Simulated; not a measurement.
# O4Fe2H2, PBE +U with spin-orbit coupling: a self-consistent calculation at fixed positions

Program: an electronic-structure code (development build), plane waves with its own PAW datasets. The cell matches entry 1527237 of the Crystallography Open Database, at 1.019 times its volume per atom.

## Input

Lengths are in Å, energies in eV and positions fractional. Keys for the starting density, mixing and convergence are left out.

```yaml
crystal:
  lattice:
    - [3.099734, 0.0, 0.0]
    - [1.549867, -6.290045, 0.0]
    - [0.0, 0.0, -3.894796]
  atoms:
    - { symbol: O, position: [0.074, 0.852, 0.718] }
    - { symbol: O, position: [0.926, 0.148, 0.218] }
    - { symbol: O, position: [0.294, 0.412, 0.736] }
    - { symbol: O, position: [0.706, 0.588, 0.236] }
    - { symbol: Fe, position: [0.678, 0.644, 0.75], spin: 4, spin_axis: [0.80218, 0.54502, -0.24384] }
    - { symbol: Fe, position: [0.322, 0.356, 0.25], spin: 4, spin_axis: [0.80218, 0.54502, -0.24384] }
    - { symbol: H, position: [0.523, 0.954, 0.542] }
    - { symbol: H, position: [0.477, 0.046, 0.042] }
kpoints:
  mp_grid: { grid: [6, 3, 5], shift: [0.0, 0.0, 0.0] }
magnetization:
  noncollinear: true
  spin_orbit: true
scf:
  occupations: { method: fermi_dirac }
hamiltonian:
  pseudopotentials: { kind: paw_fr }
  xc: pbe
  hubbard:
    projectors: all-electron-ortho-atomic
    sites: [{ species: Fe, l: d, u: 4.12, j: 0.64 }]
basis:
  ecutwfc: 420
```

## Result

- Free energy: -11251.8569 eV per cell, -1406.4821 eV per atom (its zero depends on the PAW datasets)
- Energy extrapolated to zero smearing: -11251.8386 eV per cell
- Valence electrons: 58
- k-points at the start of the run: 90
- Spin: spinor wavefunctions
- Total spin moment of the cell: about (0.0, 0.2, 0.0) μB

Electrons near each atom are the smooth valence density's integral over a sphere (radii in Å: O 0.95, Fe 1.40, H 0.66). The spheres may overlap, only waves up to 11 Å⁻¹ are summed, and the values aren't ionic charges. The spin moments are the program's own, under a smooth weight round each atom that overlaps its neighbours', so an atom can show some of a neighbour's spin and they needn't add up to the total.

| Atom | Electrons | Spin moment (x, y, z), μB |
|---|---|---|
| O 1 | 5.50 | 0.01, -0.01, -0.44 |
| O 2 | 5.50 | -0.01, 0.03, 0.44 |
| O 3 | 5.70 | 0.00, 0.02, 0.15 |
| O 4 | 5.70 | 0.00, 0.01, -0.15 |
| Fe 5 | 15.73 | 0.09, -0.05, -3.87 |
| Fe 6 | 15.73 | -0.09, 0.22, 3.86 |
| H 7 | 0.38 | 0.00, 0.00, -0.16 |
| H 8 | 0.38 | 0.00, 0.01, 0.16 |

Eigenvalues of the Hubbard occupation matrices (spin and orbital together):

- Fe 5 3d: 0.09 0.13 0.13 0.27 0.31 0.98 0.98 0.99 1.00 1.00
- Fe 6 3d: 0.09 0.13 0.13 0.27 0.31 0.98 0.98 0.99 1.00 1.00

Long-wave Fourier components of the smooth valence density, as its integral over the cell times exp(-iG·r), in electrons:

| h k l | d, Å | Re | Im |
|---|---|---|---|
| 0 1 0 | 6.290 | -19.1 | 0.00 |
| 0 1 1 | 3.311 | -20.8 | -1.39 |
| 0 1 -1 | 3.311 | 20.8 | -1.39 |
| 0 2 0 | 3.145 | -3.03 | 0.00 |
| 1 0 0 | 3.010 | -5.10 | 0.00 |
| 1 1 0 | 3.010 | -5.10 | 0.00 |
| 1 2 0 | 2.493 | 25.8 | 0.00 |
| 1 -1 0 | 2.493 | 25.8 | 0.00 |
| 0 2 1 | 2.447 | 5.20 | -2.45 |
| 0 2 -1 | 2.447 | -5.20 | -2.45 |
| 1 0 1 | 2.381 | -7.02 | 1.18 |
| 1 0 -1 | 2.381 | 7.02 | 1.18 |
| 1 1 1 | 2.381 | 7.02 | -1.18 |
| 1 1 -1 | 2.381 | -7.02 | -1.18 |

This state isn't known to be the ground state.
